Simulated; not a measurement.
# Al12Tl4, a composed functional: a self-consistent calculation at fixed positions

Program: an electronic-structure code (development build), plane waves with its own PAW datasets. The cell is a slab in vacuum. It was generated, and needn't be a real material.

## Input

Lengths are in Å, energies in eV and positions fractional. Keys for the starting density, mixing and convergence are left out.

```yaml
crystal:
  lattice:
    - [6.068223, 0.0, 0.0]
    - [-0.10144, 5.061492, 0.0]
    - [0.0, 0.0, 25.68967681]
  atoms:
    - { symbol: Al, position: [0.738649, 0.278351, 0.46258751] }
    - { symbol: Al, position: [0.257694, 0.346914, 0.6691278] }
    - { symbol: Al, position: [0.489509, 0.839738, 0.43733516] }
    - { symbol: Al, position: [0.006589, 0.713508, 0.62633336] }
    - { symbol: Al, position: [0.228356, 0.266491, 0.47447112] }
    - { symbol: Al, position: [0.755294, 0.313443, 0.66183098] }
    - { symbol: Al, position: [0.729061, 0.680231, 0.33564759] }
    - { symbol: Al, position: [0.229241, 0.69697, 0.53739346] }
    - { symbol: Al, position: [0.019458, 0.244695, 0.3750901] }
    - { symbol: Al, position: [0.519574, 0.244142, 0.56244362] }
    - { symbol: Al, position: [0.309008, 0.778377, 0.33087221] }
    - { symbol: Al, position: [0.722263, 0.847812, 0.54402569] }
    - { symbol: Tl, position: [0.468195, 0.229956, 0.36847782] }
    - { symbol: Tl, position: [0.008903, 0.253471, 0.57490296] }
    - { symbol: Tl, position: [0.000248, 0.722538, 0.43149807] }
    - { symbol: Tl, position: [0.449055, 0.747149, 0.62849665] }
kpoints:
  mp_grid: { grid: [3, 4, 1], shift: [0.5, 0.0, 0.0] }
magnetization:
  spin_polarized: false
scf:
  occupations: { method: gaussian, width: 0.0116 }
  lower_state_search: "off"
hamiltonian:
  pseudopotentials: { kind: paw }
  xc: { exchange: slater, correlation: pbe }
efield:
  axis: 3
  dipole_correction: true
  amplitude: 0.149
basis:
  ecutwfc: 420
```

## Result

- Free energy: -50191.6519 eV per cell, -3136.9782 eV per atom (its zero depends on the PAW datasets)
- Energy extrapolated to zero smearing: -50191.6514 eV per cell
- Valence electrons: 88
- k-points at the start of the run: 7
- Spin: not polarised

Electrons near each atom are the smooth valence density's integral over a sphere (radii in Å: Al 1.40, Tl 1.40). The spheres may overlap, only waves up to 11 Å⁻¹ are summed, and the values aren't ionic charges.

| Atom | Electrons |
|---|---|
| Al 1 | 1.93 |
| Al 2 | 1.91 |
| Al 3 | 1.96 |
| Al 4 | 2.12 |
| Al 5 | 1.98 |
| Al 6 | 1.84 |
| Al 7 | 1.80 |
| Al 8 | 2.05 |
| Al 9 | 1.90 |
| Al 10 | 2.04 |
| Al 11 | 1.87 |
| Al 12 | 2.04 |
| Tl 13 | 11.48 |
| Tl 14 | 11.55 |
| Tl 15 | 11.42 |
| Tl 16 | 11.52 |

Long-wave Fourier components of the smooth valence density, as its integral over the cell times exp(-iG·r), in electrons:

| h k l | d, Å | Re | Im |
|---|---|---|---|
| 0 0 1 | 25.690 | -67.6 | 0.57 |
| 0 0 2 | 12.845 | 22.2 | -1.25 |
| 0 0 3 | 8.563 | 16.9 | 1.63 |
| 0 0 4 | 6.422 | -30.5 | -1.10 |
| 1 0 0 | 6.067 | -0.22 | -6.28 |
| 1 0 1 | 5.905 | -2.80 | 5.89 |
| 1 0 -1 | 5.905 | -4.92 | 2.78 |
| 1 0 2 | 5.486 | 10.8 | -1.50 |
| 1 0 -2 | 5.486 | 13.7 | 1.53 |
| 0 0 5 | 5.138 | 22.5 | -0.38 |
| 0 1 0 | 5.061 | -2.20 | -0.45 |
| 0 1 1 | 4.966 | -1.97 | -1.52 |
| 0 1 -1 | 4.966 | 4.79 | 2.13 |
| 1 0 3 | 4.950 | -15.5 | -3.73 |

This state isn't known to be the ground state.
